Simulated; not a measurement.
# NC2Yb2, r2SCAN: a self-consistent calculation at fixed positions

Program: an electronic-structure code (development build), plane waves with its own PAW datasets. The cell is a known structure type with other elements put in, at an estimated volume. It was generated, and needn't be a real material.

## Input

Lengths are in Å, energies in eV and positions fractional. Keys for the starting density, mixing and convergence are left out.

```yaml
crystal:
  lattice:
    - [1.75444178, 3.03878105, 0.0]
    - [-1.75444178, 3.03878105, 0.0]
    - [0.0, 0.0, 6.24807091]
  atoms:
    - { symbol: "N", position: [0.0, 0.0, 0.0] }
    - { symbol: C, position: [0.3333, 0.3334, 0.62] }
    - { symbol: C, position: [0.6667, 0.6666, 0.38] }
    - { symbol: Yb, position: [0.3333, 0.3334, 0.29] }
    - { symbol: Yb, position: [0.6667, 0.6666, 0.71] }
kpoints:
  mp_grid: { grid: [6, 6, 3], shift: [0.0, 0.0, 0.0] }
magnetization:
  spin_polarized: false
scf:
  occupations: { method: fermi_dirac }
  lower_state_search: standard
hamiltonian:
  pseudopotentials: { kind: paw }
  xc: r2scan
basis:
  ecutwfc: 500
```

## Result

- Free energy: -28493.8418 eV per cell, -5698.7684 eV per atom (its zero depends on the PAW datasets)
- Energy extrapolated to zero smearing: -28493.7518 eV per cell
- Valence electrons: 61
- k-points at the start of the run: 34
- Spin: not polarised

Electrons near each atom are the smooth valence density's integral over a sphere (radii in Å: N 1.02, C 1.06, Yb 1.40). The spheres may overlap, only waves up to 11 Å⁻¹ are summed, and the values aren't ionic charges.

| Atom | Electrons |
|---|---|
| N 1 | 4.43 |
| C 2 | 3.91 |
| C 3 | 3.91 |
| Yb 4 | 22.76 |
| Yb 5 | 22.76 |

Long-wave Fourier components of the smooth valence density, as its integral over the cell times exp(-iG·r), in electrons:

| h k l | d, Å | Re | Im |
|---|---|---|---|
| 0 0 1 | 6.248 | -11.3 | 0.00 |
| 0 0 2 | 3.124 | -25.5 | 0.00 |
| 0 1 0 | 3.039 | -15.6 | 0.00 |
| 1 0 0 | 3.039 | -15.6 | 0.00 |
| 1 1 0 | 3.039 | -15.6 | 0.00 |
| 0 1 1 | 2.733 | -14.8 | 0.00 |
| 0 1 -1 | 2.733 | 31.8 | 0.00 |
| 1 1 1 | 2.733 | 31.8 | 0.00 |
| 1 1 -1 | 2.733 | -14.8 | 0.00 |
| 1 0 1 | 2.733 | -14.8 | 0.00 |
| 1 0 -1 | 2.733 | 31.8 | 0.00 |
| 0 1 2 | 2.178 | 21.6 | 0.00 |
| 0 1 -2 | 2.178 | 5.25 | 0.00 |
| 1 0 2 | 2.178 | 21.6 | 0.00 |

This state isn't known to be the ground state.
